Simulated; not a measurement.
# In2ZnTe4, a composed functional: a self-consistent calculation at fixed positions

Program: an electronic-structure code (development build), plane waves with its own PAW datasets. The cell is strained, with displaced atoms. It was generated, and needn't be a real material.

## Input

Lengths are in Å, energies in eV and positions fractional. Keys for the starting density, mixing and convergence are left out.

```yaml
crystal:
  lattice:
    - [0.030035, 6.345768, 0.03703]
    - [6.088453, 0.030035, -0.033561]
    - [3.092795, 3.150883, -6.227592]
  atoms:
    - { symbol: In, position: [0.531048, 0.488502, 0.984831] }
    - { symbol: In, position: [0.742516, 0.249488, 0.475549] }
    - { symbol: Zn, position: [0.978584, 0.018475, 0.991945] }
    - { symbol: Te, position: [0.363915, 0.343408, 0.77962] }
    - { symbol: Te, position: [0.646268, 0.148616, 0.244776] }
    - { symbol: Te, position: [0.885459, 0.903744, 0.741491] }
    - { symbol: Te, position: [0.131202, 0.621714, 0.243934] }
kpoints:
  mp_grid: { grid: [3, 4, 3], shift: [0.5, 0.5, 0.0] }
magnetization:
  spin_polarized: false
scf:
  occupations: { method: fermi_dirac }
  lower_state_search: "off"
hamiltonian:
  pseudopotentials: { kind: paw }
  xc:
    exchange: { pbe: { weight: 1.0, kappa: 1.14, mu: 0.2727 } }
    correlation: pbe
basis:
  ecutwfc: 420
```

## Result

- Free energy: -42779.1859 eV per cell, -6111.3123 eV per atom (its zero depends on the PAW datasets)
- Energy extrapolated to zero smearing: -42779.1857 eV per cell
- Valence electrons: 102
- k-points at the start of the run: 18
- Spin: not polarised

Electrons near each atom are the smooth valence density's integral over a sphere (radii in Å: In 1.40, Zn 1.40, Te 1.40). The spheres may overlap, only waves up to 11 Å⁻¹ are summed, and the values aren't ionic charges.

| Atom | Electrons |
|---|---|
| In 1 | 11.60 |
| In 2 | 11.73 |
| Zn 3 | 11.27 |
| Te 4 | 14.24 |
| Te 5 | 14.45 |
| Te 6 | 14.22 |
| Te 7 | 14.15 |

Long-wave Fourier components of the smooth valence density, as its integral over the cell times exp(-iG·r), in electrons:

| h k l | d, Å | Re | Im |
|---|---|---|---|
| 0 0 1 | 6.229 | 13.6 | -0.34 |
| 1 0 0 | 5.681 | 1.73 | 13.7 |
| 1 0 1 | 5.627 | 1.67 | -9.43 |
| 0 1 1 | 5.494 | -1.84 | 11.0 |
| 0 1 0 | 5.446 | 1.72 | -17.5 |
| 1 1 1 | 4.415 | 9.79 | -2.94 |
| 1 -1 0 | 4.372 | 8.86 | -0.15 |
| 1 -1 -1 | 3.606 | 25.8 | -45.6 |
| 1 1 0 | 3.602 | 29.5 | 41.9 |
| 1 1 2 | 3.601 | 21.6 | -38.4 |
| 1 -1 1 | 3.552 | 26.8 | 45.2 |
| 1 0 -1 | 3.494 | -3.18 | -7.32 |
| 1 0 2 | 3.456 | -1.11 | 6.26 |
| 0 1 2 | 3.448 | 5.43 | -9.64 |

This state isn't known to be the ground state.
